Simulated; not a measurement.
# F2AgCr, r2SCAN: a self-consistent calculation at fixed positions

Program: an electronic-structure code (development build), plane waves with its own PAW datasets. The cell is a known structure type with other elements put in, at an estimated volume. It was generated, and needn't be a real material.

## Input

Lengths are in Å, energies in eV and positions fractional. Keys for the starting density, mixing and convergence are left out.

```yaml
crystal:
  lattice:
    - [1.5206292, 2.63380678, 0.0]
    - [-1.5206292, 2.63380678, 0.0]
    - [0.0, -1.75586787, 6.28003412]
  atoms:
    - { symbol: F, position: [0.125, 0.125, 0.375] }
    - { symbol: F, position: [0.875, 0.875, 0.625] }
    - { symbol: Ag, position: [0.0, 0.0, 0.0] }
    - { symbol: Cr, position: [0.5, 0.5, 0.5] }
kpoints:
  mp_grid: { grid: [7, 7, 3], shift: [0.0, 0.0, 0.5] }
magnetization:
  spin_polarized: false
scf:
  occupations: { method: fermi_dirac }
  lower_state_search: "off"
hamiltonian:
  pseudopotentials: { kind: paw }
  xc: r2scan
basis:
  ecutwfc: 500
```

## Result

- Free energy: -12603.6973 eV per cell, -3150.9243 eV per atom (its zero depends on the PAW datasets)
- Energy extrapolated to zero smearing: -12603.5895 eV per cell
- Valence electrons: 47
- k-points at the start of the run: 44
- Spin: not polarised

Electrons near each atom are the smooth valence density's integral over a sphere (radii in Å: F 0.96, Ag 1.40, Cr 1.40). The spheres may overlap, only waves up to 11 Å⁻¹ are summed, and the values aren't ionic charges.

| Atom | Electrons |
|---|---|
| F 1 | 6.88 |
| F 2 | 6.88 |
| Ag 3 | 17.98 |
| Cr 4 | 14.48 |

Long-wave Fourier components of the smooth valence density, as its integral over the cell times exp(-iG·r), in electrons:

| h k l | d, Å | Re | Im |
|---|---|---|---|
| 0 0 1 | 6.280 | -4.62 | 0.00 |
| 0 0 2 | 3.140 | 22.8 | 0.00 |
| 1 1 -1 | 2.608 | 9.84 | 0.00 |
| 0 1 0 | 2.608 | 9.84 | 0.00 |
| 1 0 0 | 2.608 | 9.84 | 0.00 |
| 0 1 -1 | 2.537 | 19.4 | 0.00 |
| 1 0 -1 | 2.537 | 19.4 | 0.00 |
| 1 1 0 | 2.537 | 19.4 | 0.00 |
| 0 1 1 | 2.299 | 8.57 | 0.00 |
| 1 0 1 | 2.299 | 8.57 | 0.00 |
| 1 1 -2 | 2.299 | 8.57 | 0.00 |
| 0 1 -2 | 2.159 | -4.08 | 0.00 |
| 1 0 -2 | 2.159 | -4.08 | 0.00 |
| 1 1 1 | 2.159 | -4.08 | 0.00 |

This state isn't known to be the ground state.
